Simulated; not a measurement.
# Tb2Hg2, LDA: a self-consistent calculation at fixed positions

Program: an electronic-structure code (development build), plane waves with its own PAW datasets. The cell is strained, with displaced atoms. It was generated, and needn't be a real material.

## Input

Lengths are in Å, energies in eV and positions fractional. Keys for the starting density, mixing and convergence are left out.

```yaml
crystal:
  lattice:
    - [3.712082, -0.002484, -3.703635]
    - [-0.000402, 3.677839, 0.002082]
    - [3.68761, 0.001681, 3.679163]
  atoms:
    - { symbol: Tb, position: [0.006367, 0.51021, 0.522512] }
    - { symbol: Tb, position: [0.520375, 0.464034, 0.023395] }
    - { symbol: Hg, position: [0.99826, 0.028065, 0.007866] }
    - { symbol: Hg, position: [0.496093, 0.040016, 0.521101] }
kpoints:
  mp_grid: { grid: [4, 5, 4], shift: [0.5, 0.5, 0.5] }
magnetization:
  spin_polarized: false
scf:
  occupations: { method: fermi_dirac, width: 0.0126 }
  lower_state_search: "off"
hamiltonian:
  pseudopotentials: { kind: paw }
  xc: lda
basis:
  ecutwfc: 420
```

## Result

- Free energy: -46504.4000 eV per cell, -11626.1000 eV per atom (its zero depends on the PAW datasets)
- Energy extrapolated to zero smearing: -46504.3644 eV per cell
- Valence electrons: 78
- k-points at the start of the run: 40
- Spin: not polarised

Electrons near each atom are the smooth valence density's integral over a sphere (radii in Å: Tb 1.40, Hg 1.40). The spheres may overlap, only waves up to 11 Å⁻¹ are summed, and the values aren't ionic charges.

| Atom | Electrons |
|---|---|
| Tb 1 | 16.89 |
| Tb 2 | 16.91 |
| Hg 3 | 18.71 |
| Hg 4 | 18.71 |

Long-wave Fourier components of the smooth valence density, as its integral over the cell times exp(-iG·r), in electrons:

| h k l | d, Å | Re | Im |
|---|---|---|---|
| 1 0 0 | 5.244 | 0.12 | 1.15 |
| 0 0 1 | 5.209 | 0.12 | 1.32 |
| 1 0 1 | 3.700 | 2.92 | 3.95 |
| 1 0 -1 | 3.691 | 2.15 | 1.55 |
| 0 1 0 | 3.678 | 1.96 | -8.32 |
| 1 -1 0 | 3.012 | -0.47 | -5.43 |
| 1 1 0 | 3.010 | 0.16 | 3.13 |
| 0 1 1 | 3.005 | 0.38 | -1.43 |
| 0 1 -1 | 3.003 | 0.76 | -3.45 |
| 2 0 0 | 2.622 | 42.4 | -2.69 |
| 1 -1 1 | 2.609 | 41.0 | -3.13 |
| 1 1 1 | 2.608 | 41.3 | -9.20 |
| 1 -1 -1 | 2.607 | 41.0 | 6.47 |
| 0 0 2 | 2.604 | 41.3 | -9.83 |

This state isn't known to be the ground state.
